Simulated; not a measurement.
# Cr3Co, PBE: a self-consistent calculation at fixed positions

Program: an electronic-structure code (development build), plane waves with its own PAW datasets. The cell is a known structure type with other elements put in, at an estimated volume, with no exact symmetry. It was generated, and needn't be a real material.

## Input

Lengths are in Å, energies in eV and positions fractional. Keys for the starting density, mixing and convergence are left out.

```yaml
crystal:
  lattice:
    - [-0.00340704, 2.75650487, 2.91503365]
    - [2.84989904, 0.21090769, 2.8534745]
    - [2.84458323, 2.83158384, 0.08934423]
  atoms:
    - { symbol: Cr, position: [0.994835493, 0.017442367, 0.982222818], spin: 2.42, spin_axis: [-0.5133, 0.73103, -0.44958] }
    - { symbol: Co, position: [0.223374778, 0.267697951, 0.262836321], spin: 2.42, spin_axis: [0.86002, -0.34711, -0.374] }
    - { symbol: Cr, position: [0.486307585, 0.515393306, 0.476345314], spin: 2.42, spin_axis: [0.64366, 0.73944, -0.1973] }
    - { symbol: Cr, position: [0.770319444, 0.722839887, 0.769688472], spin: 2.42, spin_axis: [0.07644, 0.27115, 0.9595] }
kpoints:
  mp_grid: { grid: [6, 6, 6], shift: [0.0, 0.5, 0.5] }
magnetization:
  noncollinear: true
  spin_orbit: false
scf:
  occupations: { method: fermi_dirac, width: 0.0529 }
hamiltonian:
  pseudopotentials: { kind: paw }
  xc: pbe
basis:
  ecutwfc: 420
```

## Result

The moments were held by a constraint that the input above leaves out: spin_locking {"lock_directions": true}.

- Free energy: -15258.2927 eV per cell, -3814.5732 eV per atom (its zero depends on the PAW datasets)
- Energy extrapolated to zero smearing: -15258.2679 eV per cell
- Valence electrons: 59
- k-points at the start of the run: 216
- Spin: spinor wavefunctions
- Total spin moment of the cell: about (1.1, -0.1, -0.5) μB

Electrons near each atom are the smooth valence density's integral over a sphere (radii in Å: Cr 1.40, Co 1.39). The spheres may overlap, only waves up to 11 Å⁻¹ are summed, and the values aren't ionic charges. The spin moments are the program's own, under a smooth weight round each atom that overlaps its neighbours', so an atom can show some of a neighbour's spin and they needn't add up to the total.

| Atom | Electrons | Spin moment (x, y, z), μB |
|---|---|---|
| Cr 1 | 14.15 | 0.01, -0.01, -0.01 |
| Co 2 | 17.36 | 0.86, -0.34, -0.38 |
| Cr 3 | 14.12 | 0.24, 0.26, -0.08 |
| Cr 4 | 14.23 | 0.02, 0.00, -0.01 |

Long-wave Fourier components of the smooth valence density, as its integral over the cell times exp(-iG·r), in electrons:

| h k l | d, Å | Re | Im |
|---|---|---|---|
| 1 1 1 | 3.337 | -0.41 | 2.16 |
| 1 0 0 | 3.217 | 3.48 | -3.61 |
| 0 0 1 | 3.210 | 0.23 | -3.58 |
| 0 1 0 | 3.117 | -3.11 | -3.37 |
| 0 1 1 | 2.849 | -2.97 | 2.42 |
| 1 1 0 | 2.837 | -3.20 | -1.90 |
| 1 0 1 | 2.683 | -3.20 | 4.45 |
| 1 2 1 | 2.014 | 29.2 | -0.93 |
| 1 0 -1 | 2.006 | 28.9 | 1.39 |
| 1 1 2 | 2.002 | 28.7 | 0.47 |
| 2 1 1 | 2.002 | 28.8 | 1.89 |
| 1 -1 0 | 1.908 | 26.9 | 2.68 |
| 0 1 -1 | 1.901 | 26.9 | -1.33 |
| 1 2 2 | 1.742 | -1.55 | -3.46 |
